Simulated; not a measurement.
# NaIO3, r2SCAN: a self-consistent calculation at fixed positions

Program: an electronic-structure code (development build), plane waves with its own PAW datasets. The cell is disordered. It was generated, and needn't be a real material.

## Input

Lengths are in Å, energies in eV and positions fractional. Keys for the starting density, mixing and convergence are left out.

```yaml
crystal:
  lattice:
    - [3.935149, -0.034042, -0.735203]
    - [-0.727978, 4.765089, 0.436918]
    - [0.431486, 0.392737, 4.449451]
  atoms:
    - { symbol: Na, position: [0.69423, 0.674012, 0.733466] }
    - { symbol: I, position: [0.641325, 0.110145, 0.153456] }
    - { symbol: O, position: [0.184213, 0.410086, 0.049558] }
    - { symbol: O, position: [0.122671, 0.459271, 0.459597] }
    - { symbol: O, position: [0.221708, 0.994862, 0.515175] }
kpoints:
  mp_grid: { grid: [5, 4, 4], shift: [0.0, 0.5, 0.5] }
magnetization:
  spin_polarized: false
scf:
  occupations: { method: fermi_dirac, width: 0.0187 }
  lower_state_search: "off"
hamiltonian:
  pseudopotentials: { kind: paw }
  xc: r2scan
basis:
  ecutwfc: 500
```

## Result

- Free energy: -10711.7994 eV per cell, -2142.3599 eV per atom (its zero depends on the PAW datasets)
- Energy extrapolated to zero smearing: -10711.7973 eV per cell
- Valence electrons: 44
- k-points at the start of the run: 40
- Spin: not polarised

Electrons near each atom are the smooth valence density's integral over a sphere (radii in Å: Na 1.40, I 1.40, O 0.95). The spheres may overlap, only waves up to 11 Å⁻¹ are summed, and the values aren't ionic charges.

| Atom | Electrons |
|---|---|
| Na 1 | 8.24 |
| I 2 | 14.80 |
| O 3 | 5.32 |
| O 4 | 5.23 |
| O 5 | 5.32 |

Long-wave Fourier components of the smooth valence density, as its integral over the cell times exp(-iG·r), in electrons:

| h k l | d, Å | Re | Im |
|---|---|---|---|
| 0 1 0 | 4.714 | 2.36 | -5.59 |
| 0 0 1 | 4.420 | 1.14 | -5.42 |
| 1 0 0 | 3.936 | -3.72 | 3.22 |
| 0 1 1 | 3.494 | -12.0 | -13.5 |
| 1 -1 0 | 3.294 | -4.78 | 5.06 |
| 1 0 -1 | 3.035 | -4.33 | 5.60 |
| 0 1 -1 | 3.009 | 13.0 | 1.22 |
| 1 -1 -1 | 2.864 | -8.88 | -8.71 |
| 1 0 1 | 2.853 | -6.67 | 8.39 |
| 1 1 0 | 2.807 | -10.3 | 4.95 |
| 1 -1 1 | 2.463 | 0.86 | 18.1 |
| 1 1 1 | 2.418 | 12.3 | 6.43 |
| 0 2 0 | 2.357 | 6.06 | -7.41 |
| 1 1 -1 | 2.323 | -12.3 | 10.9 |

This state isn't known to be the ground state.
